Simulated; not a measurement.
# BaTiO3, r2SCAN: a self-consistent calculation at fixed positions

Program: an electronic-structure code (development build), plane waves with its own PAW datasets. The cell matches entry 1507757 of the Crystallography Open Database, at 1.040 times its volume per atom.

## Input

Lengths are in Å, energies in eV and positions fractional. Keys for the starting density, mixing and convergence are left out.

```yaml
crystal:
  lattice:
    - [4.06001356, 0.0, 0.0]
    - [0.0, 4.06001356, 0.0]
    - [0.0, 0.0, 4.06001356]
  atoms:
    - { symbol: Ba, position: [0.5, 0.5, 0.5] }
    - { symbol: Ti, position: [0.0, 0.0, 0.0] }
    - { symbol: O, position: [0.5, 0.0, 0.0] }
    - { symbol: O, position: [0.0, 0.5, 0.0] }
    - { symbol: O, position: [0.0, 0.0, 0.5] }
kpoints:
  mp_grid: { grid: [5, 5, 5], shift: [0.0, 0.0, 0.0] }
magnetization:
  spin_polarized: false
scf:
  occupations: { method: fermi_dirac }
  lower_state_search: "off"
hamiltonian:
  pseudopotentials: { kind: paw }
  xc: r2scan
basis:
  ecutwfc: 500
```

## Result

- Free energy: -10183.7075 eV per cell, -2036.7415 eV per atom (its zero depends on the PAW datasets)
- Energy extrapolated to zero smearing: -10183.7075 eV per cell
- Valence electrons: 40
- k-points at the start of the run: 10
- Spin: not polarised

Electrons near each atom are the smooth valence density's integral over a sphere (radii in Å: Ba 1.40, Ti 1.40, O 0.95). The spheres may overlap, only waves up to 11 Å⁻¹ are summed, and the values aren't ionic charges.

| Atom | Electrons |
|---|---|
| Ba 1 | 7.41 |
| Ti 2 | 11.40 |
| O 3 | 5.71 |
| O 4 | 5.71 |
| O 5 | 5.71 |

Long-wave Fourier components of the smooth valence density, as its integral over the cell times exp(-iG·r), in electrons:

| h k l | d, Å | Re | Im |
|---|---|---|---|
| 0 0 1 | 4.060 | 8.52 | 0.00 |
| 0 1 0 | 4.060 | 8.52 | 0.00 |
| 1 0 0 | 4.060 | 8.52 | 0.00 |
| 0 1 1 | 2.871 | 5.58 | 0.00 |
| 0 1 -1 | 2.871 | 5.58 | 0.00 |
| 1 0 1 | 2.871 | 5.58 | 0.00 |
| 1 0 -1 | 2.871 | 5.58 | 0.00 |
| 1 1 0 | 2.871 | 5.58 | 0.00 |
| 1 -1 0 | 2.871 | 5.58 | 0.00 |
| 1 1 1 | 2.344 | -7.27 | 0.00 |
| 1 1 -1 | 2.344 | -7.27 | 0.00 |
| 1 -1 1 | 2.344 | -7.27 | 0.00 |
| 1 -1 -1 | 2.344 | -7.27 | 0.00 |
| 0 0 2 | 2.030 | 15.2 | 0.00 |

This state isn't known to be the ground state.
